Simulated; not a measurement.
# Tb, a composed functional: a self-consistent calculation at fixed positions

Program: an electronic-structure code (development build), plane waves with its own PAW datasets. The cell is a known structure type with other elements put in, then strained and with its atoms displaced. It was generated, and needn't be a real material.

## Input

Lengths are in Å, energies in eV and positions fractional. Keys for the starting density, mixing and convergence are left out.

```yaml
crystal:
  lattice:
    - [-2.002343, 2.043682, 1.987408]
    - [2.041234, -2.084437, 2.067055]
    - [1.970417, 2.052512, -2.028163]
  atoms:
    - { symbol: Tb, position: [0.948152, 0.930247, 0.998195] }
kpoints:
  mp_grid: { grid: [6, 6, 6], shift: [0.5, 0.5, 0.5] }
magnetization:
  spin_polarized: false
scf:
  occupations: { method: gaussian, width: 0.1392 }
  lower_state_search: standard
hamiltonian:
  pseudopotentials: { kind: paw }
  xc: { exchange: r2scan, correlation: pbesol }
basis:
  ecutwfc: 500
```

## Result

- Free energy: -9962.5306 eV per cell, -9962.5306 eV per atom (its zero depends on the PAW datasets)
- Energy extrapolated to zero smearing: -9962.5068 eV per cell
- Valence electrons: 19
- k-points at the start of the run: 108
- Spin: not polarised

Electrons near each atom are the smooth valence density's integral over a sphere (radii in Å: Tb 1.40). The spheres may overlap, only waves up to 11 Å⁻¹ are summed, and the values aren't ionic charges.

| Atom | Electrons |
|---|---|
| Tb 1 | 16.76 |

Long-wave Fourier components of the smooth valence density, as its integral over the cell times exp(-iG·r), in electrons:

| h k l | d, Å | Re | Im |
|---|---|---|---|
| 0 1 -1 | 2.910 | 10.2 | 4.65 |
| 1 -1 0 | 2.888 | 11.1 | -1.25 |
| 0 1 0 | 2.878 | 10.1 | 4.73 |
| 1 0 0 | 2.853 | 10.5 | 3.54 |
| 0 0 1 | 2.844 | 11.1 | 0.12 |
| 1 0 -1 | 2.824 | 10.5 | 3.40 |
| 1 -1 1 | 2.048 | 8.06 | -0.82 |
| 1 1 -1 | 2.027 | 5.83 | 5.46 |
| 1 -1 -1 | 2.005 | 7.81 | -0.97 |
| 1 -2 1 | 1.689 | 5.08 | -3.04 |
| 0 2 -1 | 1.681 | 3.81 | 4.47 |
| 1 -2 0 | 1.671 | 4.95 | -3.04 |
| 0 1 -2 | 1.660 | 5.24 | 2.31 |
| 2 -1 0 | 1.655 | 5.57 | 1.21 |

This state isn't known to be the ground state.
